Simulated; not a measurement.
# NbF6Rb2, a composed functional: a self-consistent calculation at fixed positions

Program: an electronic-structure code (development build), plane waves with its own PAW datasets. The cell is a slab in vacuum. It was generated, and needn't be a real material.

## Input

Lengths are in Å, energies in eV and positions fractional. Keys for the starting density, mixing and convergence are left out.

```yaml
crystal:
  lattice:
    - [7.684465, 0.0, 0.0]
    - [-0.749124, 7.705321, 0.0]
    - [0.0, 0.0, 13.97566]
  atoms:
    - { symbol: Nb, position: [0.248326, 0.752725, 0.130206] }
    - { symbol: F, position: [0.328754, 0.55336, 0.083887] }
    - { symbol: F, position: [0.475252, 0.856052, 0.181132] }
    - { symbol: F, position: [0.835542, 0.035361, 0.069754] }
    - { symbol: F, position: [0.197391, 0.987933, 0.192415] }
    - { symbol: F, position: [0.70464, 0.475708, 0.179609] }
    - { symbol: F, position: [0.023711, 0.677418, 0.093978] }
    - { symbol: Rb, position: [0.474914, 0.21463, 0.071948] }
    - { symbol: Rb, position: [0.67982, 0.638167, 0.005881] }
kpoints:
  mp_grid: { grid: [3, 3, 1], shift: [0.0, 0.5, 0.0] }
magnetization:
  spin_polarized: true
scf:
  occupations: { method: fermi_dirac }
hamiltonian:
  pseudopotentials: { kind: paw }
  xc: { exchange: { rpw86: 0.21, b88: 0.79 }, correlation: pbe }
basis:
  ecutwfc: 420
```

## Result

- Free energy: -16011.3108 eV per cell, -1779.0345 eV per atom (its zero depends on the PAW datasets)
- Energy extrapolated to zero smearing: -16011.2163 eV per cell
- Valence electrons: 73
- k-points at the start of the run: 5
- Spin: collinear
- Total spin moment of the cell: about 1.5 μB

Electrons near each atom are the smooth valence density's integral over a sphere (radii in Å: Nb 1.40, F 0.96, Rb 1.40). The spheres may overlap, only waves up to 11 Å⁻¹ are summed, and the values aren't ionic charges. The spin moments are the program's own, from other spheres that don't overlap.

| Atom | Electrons | Spin moment, μB |
|---|---|---|
| Nb 1 | 11.80 | 0.40 |
| F 2 | 6.77 | 0.01 |
| F 3 | 6.67 | -0.02 |
| F 4 | 6.56 | 0.15 |
| F 5 | 6.64 | -0.01 |
| F 6 | 6.59 | 0.07 |
| F 7 | 6.73 | -0.01 |
| Rb 8 | 7.43 | 0.00 |
| Rb 9 | 7.44 | 0.00 |

Long-wave Fourier components of the smooth valence density, as its integral over the cell times exp(-iG·r), in electrons:

| h k l | d, Å | Re | Im |
|---|---|---|---|
| 0 0 1 | 13.976 | 51.0 | -43.1 |
| 0 1 0 | 7.705 | -1.31 | 21.1 |
| 1 0 0 | 7.648 | -9.85 | -6.95 |
| 0 0 2 | 6.988 | 7.62 | -50.0 |
| 0 1 1 | 6.748 | 9.42 | 11.4 |
| 0 1 -1 | 6.748 | -16.7 | 16.6 |
| 1 0 1 | 6.709 | -16.0 | 3.29 |
| 1 0 -1 | 6.709 | 3.53 | -7.46 |
| 1 -1 0 | 5.712 | -6.70 | -9.89 |
| 1 -1 1 | 5.287 | -10.2 | 5.66 |
| 1 -1 -1 | 5.287 | 6.17 | -13.7 |
| 1 1 0 | 5.183 | 14.4 | -2.48 |
| 0 1 2 | 5.176 | 8.03 | -0.56 |
| 0 1 -2 | 5.176 | -21.2 | 0.01 |

This state isn't known to be the ground state.
